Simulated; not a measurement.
# HCGaIr, PBE0: a self-consistent calculation at fixed positions

Program: an electronic-structure code (development build), plane waves with its own PAW datasets. The cell is a known structure type with other elements put in, at an estimated volume. It was generated, and needn't be a real material.

## Input

Lengths are in Å, energies in eV and positions fractional. Keys for the starting density, mixing and convergence are left out.

```yaml
crystal:
  lattice:
    - [3.590221, 0.0, 0.0]
    - [-1.79511, 3.109226, 0.0]
    - [0.0, 0.0, 4.179684]
  atoms:
    - { symbol: H, position: [0.6667, 0.3333, 0.925] }
    - { symbol: C, position: [0.3333, 0.6667, 0.4337] }
    - { symbol: Ga, position: [0.6667, 0.3333, 0.5568] }
    - { symbol: Ir, position: [0.0, 0.0, 0.0] }
kpoints:
  mp_grid: { grid: [4, 4, 3], shift: [0, 0, 0] }
magnetization:
  spin_polarized: false
scf:
  occupations: { method: fermi_dirac }
hamiltonian:
  pseudopotentials: { kind: paw }
  xc: pbe0
basis:
  ecutwfc: 420
```

## Result

The hybrid ran on the mesh above. Its free energy and density were then corrected to a 6×6×4 mesh, by adding the change that a PBE run showed between the two meshes.

- Free energy: -15978.3785 eV per cell, -3994.5946 eV per atom (its zero depends on the PAW datasets)
- Valence electrons: 35
- k-points at the start of the run: 17
- Spin: not polarised

Electrons near each atom are the smooth valence density's integral over a sphere (radii in Å: H 0.66, C 1.06, Ga 1.40, Ir 1.40). The spheres may overlap, only waves up to 11 Å⁻¹ are summed, and the values aren't ionic charges.

| Atom | Electrons |
|---|---|
| H 1 | 0.68 |
| C 2 | 3.42 |
| Ga 3 | 12.46 |
| Ir 4 | 15.67 |

Long-wave Fourier components of the smooth valence density, as its integral over the cell times exp(-iG·r), in electrons:

| h k l | d, Å | Re | Im |
|---|---|---|---|
| 0 0 1 | 4.180 | 0.83 | 2.84 |
| 0 1 0 | 3.109 | 4.21 | -6.46 |
| 1 0 0 | 3.109 | 4.21 | 6.46 |
| 1 -1 0 | 3.109 | 4.21 | -6.46 |
| 0 1 1 | 2.495 | 15.7 | 3.57 |
| 0 1 -1 | 2.495 | 9.18 | 5.95 |
| 1 0 1 | 2.495 | 9.18 | -5.95 |
| 1 0 -1 | 2.495 | 15.7 | -3.57 |
| 1 -1 1 | 2.495 | 15.7 | 3.57 |
| 1 -1 -1 | 2.495 | 9.19 | 5.95 |
| 0 0 2 | 2.090 | 12.8 | -3.43 |
| 1 1 0 | 1.795 | 12.1 | 0.00 |
| 1 -2 0 | 1.795 | 12.1 | 0.00 |
| 2 -1 0 | 1.795 | 12.1 | 0.00 |

This state isn't known to be the ground state.
